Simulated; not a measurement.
# BeCs, r2SCAN: a self-consistent calculation at fixed positions

Program: an electronic-structure code (development build), plane waves with its own PAW datasets. The cell is a known structure type with other elements put in, then strained and with its atoms displaced. It was generated, and needn't be a real material.

## Input

Lengths are in Å, energies in eV and positions fractional. Keys for the starting density, mixing and convergence are left out.

```yaml
crystal:
  lattice:
    - [0.035689, 3.13969, 3.041625]
    - [3.18157, 0.034574, 3.042739]
    - [3.182539, 3.141774, 0.033604]
  atoms:
    - { symbol: Be, position: [0.002294, 0.958573, 0.017533] }
    - { symbol: Cs, position: [0.217467, 0.23464, 0.263285] }
kpoints:
  mp_grid: { grid: [5, 5, 5], shift: [0.5, 0.0, 0.0] }
magnetization:
  spin_polarized: false
scf:
  occupations: { method: fermi_dirac, width: 0.0609 }
  lower_state_search: "off"
hamiltonian:
  pseudopotentials: { kind: paw }
  xc: r2scan
basis:
  ecutwfc: 500
```

## Result

- Free energy: -5774.1108 eV per cell, -2887.0554 eV per atom (its zero depends on the PAW datasets)
- Energy extrapolated to zero smearing: -5774.0982 eV per cell
- Valence electrons: 11
- k-points at the start of the run: 63
- Spin: not polarised

Electrons near each atom are the smooth valence density's integral over a sphere (radii in Å: Be 1.31, Cs 1.40). The spheres may overlap, only waves up to 11 Å⁻¹ are summed, and the values aren't ionic charges.

| Atom | Electrons |
|---|---|
| Be 1 | 1.62 |
| Cs 2 | 6.79 |

Long-wave Fourier components of the smooth valence density, as its integral over the cell times exp(-iG·r), in electrons:

| h k l | d, Å | Re | Im |
|---|---|---|---|
| 1 1 1 | 3.623 | 0.00 | 4.05 |
| 0 0 1 | 3.570 | 0.52 | -4.01 |
| 0 1 0 | 3.570 | 1.22 | -3.72 |
| 1 0 0 | 3.568 | 1.64 | -3.84 |
| 0 1 1 | 3.164 | -2.66 | 0.04 |
| 1 0 1 | 3.123 | -2.60 | -0.45 |
| 1 1 0 | 3.025 | -2.37 | -0.77 |
| 1 1 2 | 2.236 | 1.30 | 0.17 |
| 1 -1 0 | 2.210 | 1.22 | 0.12 |
| 1 2 1 | 2.199 | 1.14 | 0.37 |
| 2 1 1 | 2.184 | 1.04 | 0.46 |
| 1 0 -1 | 2.174 | 1.07 | 0.31 |
| 0 1 -1 | 2.162 | 1.06 | 0.19 |
| 1 2 2 | 1.912 | 0.08 | -0.38 |

This state isn't known to be the ground state.
